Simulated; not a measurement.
# H6P2Br6, PBE: a self-consistent calculation at fixed positions

Program: an electronic-structure code (development build), plane waves with its own PAW datasets. The cell is a known structure type with other elements put in, then strained and with its atoms displaced. It was generated, and needn't be a real material.

## Input

Lengths are in Å, energies in eV and positions fractional. Keys for the starting density, mixing and convergence are left out.

```yaml
crystal:
  lattice:
    - [3.557413, 5.971392, 0.0992]
    - [-3.630538, 6.013611, 0.097172]
    - [0.001895, 0.105949, 6.592189]
  atoms:
    - { symbol: H, position: [0.019471, 0.970189, 0.512153] }
    - { symbol: H, position: [0.495289, 0.494162, 0.007437] }
    - { symbol: H, position: [0.050268, 0.504767, 0.9658] }
    - { symbol: H, position: [0.500471, 0.003724, 0.013843] }
    - { symbol: H, position: [0.339338, 0.334559, 0.500535] }
    - { symbol: H, position: [0.644226, 0.683834, 0.52722] }
    - { symbol: P, position: [0.317128, 0.31305, 0.867865] }
    - { symbol: P, position: [0.695465, 0.693678, 0.165928] }
    - { symbol: Br, position: [0.168362, 0.151558, 0.325466] }
    - { symbol: Br, position: [0.644889, 0.178468, 0.315602] }
    - { symbol: Br, position: [0.197727, 0.642444, 0.286413] }
    - { symbol: Br, position: [0.843822, 0.800284, 0.669665] }
    - { symbol: Br, position: [0.357893, 0.861542, 0.654089] }
    - { symbol: Br, position: [0.86477, 0.329071, 0.673041] }
kpoints:
  mp_grid: { grid: [3, 3, 3], shift: [0.5, 0.5, 0.5] }
magnetization:
  spin_polarized: false
scf:
  occupations: { method: fermi_dirac, width: 0.062 }
  lower_state_search: "off"
hamiltonian:
  pseudopotentials: { kind: paw }
  xc: pbe
total_charge: -1
basis:
  ecutwfc: 420
```

## Result

- Free energy: -18290.5656 eV per cell, -1306.4690 eV per atom (its zero depends on the PAW datasets)
- Energy extrapolated to zero smearing: -18290.5011 eV per cell
- Valence electrons: 59
- k-points at the start of the run: 14
- Spin: not polarised

Electrons near each atom are the smooth valence density's integral over a sphere (radii in Å: H 0.66, P 1.39, Br 1.40). The spheres may overlap, only waves up to 11 Å⁻¹ are summed, and the values aren't ionic charges.

| Atom | Electrons |
|---|---|
| H 1 | 0.39 |
| H 2 | 0.44 |
| H 3 | 0.52 |
| H 4 | 0.47 |
| H 5 | 0.42 |
| H 6 | 0.45 |
| P 7 | 3.88 |
| P 8 | 3.72 |
| Br 9 | 5.93 |
| Br 10 | 5.93 |
| Br 11 | 5.92 |
| Br 12 | 5.95 |
| Br 13 | 5.98 |
| Br 14 | 5.94 |

Long-wave Fourier components of the smooth valence density, as its integral over the cell times exp(-iG·r), in electrons:

| h k l | d, Å | Re | Im |
|---|---|---|---|
| 0 0 1 | 6.590 | -10.4 | -1.35 |
| 0 1 0 | 6.196 | 1.26 | -0.39 |
| 1 0 0 | 6.131 | 0.57 | -1.57 |
| 1 1 0 | 5.990 | -3.53 | -0.81 |
| 0 1 1 | 4.551 | -7.46 | -0.14 |
| 1 0 1 | 4.528 | -7.07 | 1.30 |
| 1 1 1 | 4.506 | 1.50 | 0.34 |
| 0 1 -1 | 4.478 | -2.29 | -0.46 |
| 1 0 -1 | 4.450 | 0.40 | -2.56 |
| 1 1 -1 | 4.362 | -8.60 | 5.45 |
| 1 -1 0 | 3.594 | -1.69 | -0.05 |
| 1 2 0 | 3.509 | -2.30 | -4.06 |
| 2 1 0 | 3.473 | -1.72 | -1.71 |
| 0 0 2 | 3.295 | -9.53 | -1.97 |

This state isn't known to be the ground state.
